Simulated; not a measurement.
# YLiS2, PBE: a self-consistent calculation at fixed positions

Program: an electronic-structure code (development build), plane waves with its own PAW datasets. The cell is a known structure type with other elements put in, at an estimated volume. It was generated, and needn't be a real material.

## Input

Lengths are in Å, energies in eV and positions fractional. Keys for the starting density, mixing and convergence are left out.

```yaml
crystal:
  lattice:
    - [3.603426, 0.0, 0.0]
    - [-1.801713, 3.120664, 0.0]
    - [-1.801713, 1.040221, 6.779277]
  atoms:
    - { symbol: "Y", position: [0.5, 0.5, 0.5] }
    - { symbol: Li, position: [0.0, 0.0, 0.0] }
    - { symbol: S, position: [0.2309, 0.7691, 0.6927] }
    - { symbol: S, position: [0.7691, 0.2309, 0.3073] }
kpoints:
  mp_grid: { grid: [6, 6, 3], shift: [0.0, 0.0, 0.0] }
magnetization:
  spin_polarized: false
scf:
  occupations: { method: gaussian, width: 0.0482 }
  lower_state_search: "off"
hamiltonian:
  pseudopotentials: { kind: paw }
  xc: pbe
basis:
  ecutwfc: 420
```

## Result

- Free energy: -5862.6421 eV per cell, -1465.6605 eV per atom (its zero depends on the PAW datasets)
- Energy extrapolated to zero smearing: -5862.6421 eV per cell
- Valence electrons: 26
- k-points at the start of the run: 34
- Spin: not polarised

Electrons near each atom are the smooth valence density's integral over a sphere (radii in Å: Y 1.40, Li 1.40, S 1.32). The spheres may overlap, only waves up to 11 Å⁻¹ are summed, and the values aren't ionic charges.

| Atom | Electrons |
|---|---|
| Y 1 | 9.48 |
| Li 2 | 2.32 |
| S 3 | 5.64 |
| S 4 | 5.64 |

Long-wave Fourier components of the smooth valence density, as its integral over the cell times exp(-iG·r), in electrons:

| h k l | d, Å | Re | Im |
|---|---|---|---|
| 0 0 1 | 6.779 | -10.4 | 0.00 |
| 0 0 2 | 3.390 | 3.01 | 0.00 |
| 0 1 0 | 3.085 | -2.95 | 0.00 |
| 1 0 0 | 3.085 | -2.95 | 0.00 |
| 1 -1 -1 | 3.085 | -2.95 | 0.00 |
| 1 0 -1 | 2.983 | 1.85 | 0.00 |
| 1 -1 0 | 2.983 | 1.85 | 0.00 |
| 0 1 1 | 2.983 | 1.85 | 0.00 |
| 0 1 -1 | 2.660 | 10.1 | 0.00 |
| 1 0 1 | 2.660 | 10.1 | 0.00 |
| 1 -1 -2 | 2.660 | 10.1 | 0.00 |
| 1 0 -2 | 2.476 | -0.44 | 0.00 |
| 1 -1 1 | 2.476 | -0.44 | 0.00 |
| 0 1 2 | 2.476 | -0.44 | 0.00 |

This state isn't known to be the ground state.
